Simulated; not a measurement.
# Zn2Te2N4H8, r2SCAN: a self-consistent calculation at fixed positions

Program: an electronic-structure code (development build), plane waves with its own PAW datasets. The cell is a slab in vacuum. It was generated, and needn't be a real material.

## Input

Lengths are in Å, energies in eV and positions fractional. Keys for the starting density, mixing and convergence are left out.

```yaml
crystal:
  lattice:
    - [4.182684, 0.0, 0.0]
    - [-1.107441, -7.148629, 0.0]
    - [0.0, 0.0, 15.987876]
  atoms:
    - { symbol: Zn, position: [0.761368, 0.551266, 0.086065] }
    - { symbol: Zn, position: [0.232256, 0.4482, 0.305775] }
    - { symbol: Te, position: [0.769612, 0.623518, 0.247319] }
    - { symbol: Te, position: [0.218295, 0.367312, 0.033626] }
    - { symbol: "N", position: [0.846447, 0.82009, 0.033625] }
    - { symbol: "N", position: [0.148422, 0.186679, 0.247854] }
    - { symbol: H, position: [0.811547, 0.804195, 0.394542] }
    - { symbol: H, position: [0.187784, 0.197447, 0.188573] }
    - { symbol: H, position: [0.075654, 0.869467, 0.04275] }
    - { symbol: H, position: [0.95019, 0.108776, 0.263126] }
    - { symbol: "N", position: [0.61157, 0.936304, 0.061956] }
    - { symbol: "N", position: [0.37067, 0.065415, 0.276181] }
    - { symbol: H, position: [0.61311, 0.929701, 0.11758] }
    - { symbol: H, position: [0.389974, 0.084341, 0.331186] }
    - { symbol: H, position: [0.739126, 0.053117, 0.050157] }
    - { symbol: H, position: [0.232062, 0.932285, 0.257751] }
kpoints:
  mp_grid: { grid: [4, 3, 1], shift: [0.5, 0.5, 0.0] }
magnetization:
  spin_polarized: false
scf:
  occupations: { method: fermi_dirac }
  lower_state_search: "off"
hamiltonian:
  pseudopotentials: { kind: paw }
  xc: r2scan
basis:
  ecutwfc: 500
```

## Result

- Free energy: -22302.7725 eV per cell, -1393.9233 eV per atom (its zero depends on the PAW datasets)
- Energy extrapolated to zero smearing: -22302.6732 eV per cell
- Valence electrons: 84
- k-points at the start of the run: 6
- Spin: not polarised

Electrons near each atom are the smooth valence density's integral over a sphere (radii in Å: Zn 1.40, Te 1.40, N 1.02, H 0.66). The spheres may overlap, only waves up to 11 Å⁻¹ are summed, and the values aren't ionic charges.

| Atom | Electrons |
|---|---|
| Zn 1 | 11.37 |
| Zn 2 | 11.17 |
| Te 3 | 14.13 |
| Te 4 | 14.12 |
| N 5 | 5.19 |
| N 6 | 5.65 |
| H 7 | 0.49 |
| H 8 | 1.07 |
| H 9 | 1.03 |
| H 10 | 1.08 |
| N 11 | 5.64 |
| N 12 | 5.57 |
| H 13 | 1.25 |
| H 14 | 1.25 |
| H 15 | 1.12 |
| H 16 | 0.85 |

Long-wave Fourier components of the smooth valence density, as its integral over the cell times exp(-iG·r), in electrons:

| h k l | d, Å | Re | Im |
|---|---|---|---|
| 0 0 1 | 15.988 | 32.0 | -54.2 |
| 0 0 2 | 7.994 | -6.97 | -13.7 |
| 0 1 0 | 7.149 | -23.4 | -0.32 |
| 0 1 1 | 6.526 | -7.07 | 15.4 |
| 0 1 -1 | 6.526 | -9.58 | -15.7 |
| 0 0 3 | 5.329 | 27.1 | 0.97 |
| 0 1 2 | 5.329 | 6.60 | 1.71 |
| 0 1 -2 | 5.329 | -1.26 | -5.34 |
| 0 1 3 | 4.273 | -6.17 | -5.79 |
| 0 1 -3 | 4.273 | -9.47 | -7.62 |
| 1 0 0 | 4.133 | 5.10 | 0.13 |
| 1 0 1 | 4.002 | 2.78 | 3.93 |
| 1 0 -1 | 4.002 | 2.31 | 9.20 |
| 0 0 4 | 3.997 | 25.7 | -36.1 |

This state isn't known to be the ground state.
